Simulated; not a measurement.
# N2Mg4F2, r2SCAN: a self-consistent calculation at fixed positions

Program: an electronic-structure code (development build), plane waves with its own PAW datasets. The cell is strained, with displaced atoms. It was generated, and needn't be a real material.

## Input

Lengths are in Å, energies in eV and positions fractional. Keys for the starting density, mixing and convergence are left out.

```yaml
crystal:
  lattice:
    - [-0.01752, 4.220029, 0.010147]
    - [4.159091, -0.01752, -0.000683]
    - [2.071604, 2.089083, -5.07201]
  atoms:
    - { symbol: "N", position: [0.503126, 0.500731, 0.006484] }
    - { symbol: "N", position: [0.253809, 0.750353, 0.504202] }
    - { symbol: Mg, position: [0.150605, 0.156396, 0.68179] }
    - { symbol: Mg, position: [0.908421, 0.411185, 0.176374] }
    - { symbol: Mg, position: [0.590865, 0.093043, 0.817203] }
    - { symbol: Mg, position: [0.846613, 0.838635, 0.319131] }
    - { symbol: F, position: [0.005465, 0.998245, 0.99869] }
    - { symbol: F, position: [0.754864, 0.253039, 0.498513] }
kpoints:
  mp_grid: { grid: [5, 5, 4], shift: [0.0, 0.5, 0.0] }
magnetization:
  spin_polarized: false
scf:
  occupations: { method: gaussian, width: 0.0335 }
  lower_state_search: "off"
hamiltonian:
  pseudopotentials: { kind: paw }
  xc: r2scan
basis:
  ecutwfc: 500
```

## Result

- Free energy: -10089.2455 eV per cell, -1261.1557 eV per atom (its zero depends on the PAW datasets)
- Energy extrapolated to zero smearing: -10089.2455 eV per cell
- Valence electrons: 64
- k-points at the start of the run: 51
- Spin: not polarised

Electrons near each atom are the smooth valence density's integral over a sphere (radii in Å: N 1.02, Mg 1.40, F 0.96). The spheres may overlap, only waves up to 11 Å⁻¹ are summed, and the values aren't ionic charges.

| Atom | Electrons |
|---|---|
| N 1 | 4.68 |
| N 2 | 4.67 |
| Mg 3 | 10.52 |
| Mg 4 | 10.38 |
| Mg 5 | 10.44 |
| Mg 6 | 10.40 |
| F 7 | 7.00 |
| F 8 | 6.99 |

Long-wave Fourier components of the smooth valence density, as its integral over the cell times exp(-iG·r), in electrons:

| h k l | d, Å | Re | Im |
|---|---|---|---|
| 0 0 1 | 5.077 | 0.16 | 0.10 |
| 1 0 0 | 3.903 | 10.7 | 10.1 |
| 1 0 1 | 3.890 | 9.73 | -9.72 |
| 0 1 1 | 3.849 | 9.89 | 10.3 |
| 0 1 0 | 3.848 | 9.87 | -9.85 |
| 1 -1 0 | 2.975 | -0.01 | -0.48 |
| 1 1 1 | 2.950 | -0.01 | 0.27 |
| 1 0 -1 | 2.646 | -11.1 | 10.8 |
| 1 0 2 | 2.634 | -10.9 | -11.0 |
| 0 1 2 | 2.626 | -11.3 | 11.5 |
| 0 1 -1 | 2.625 | -11.4 | -11.5 |
| 1 -1 -1 | 2.571 | 5.37 | -0.24 |
| 1 -1 1 | 2.562 | 4.26 | -0.64 |
| 1 1 0 | 2.554 | 5.55 | -0.58 |

This state isn't known to be the ground state.
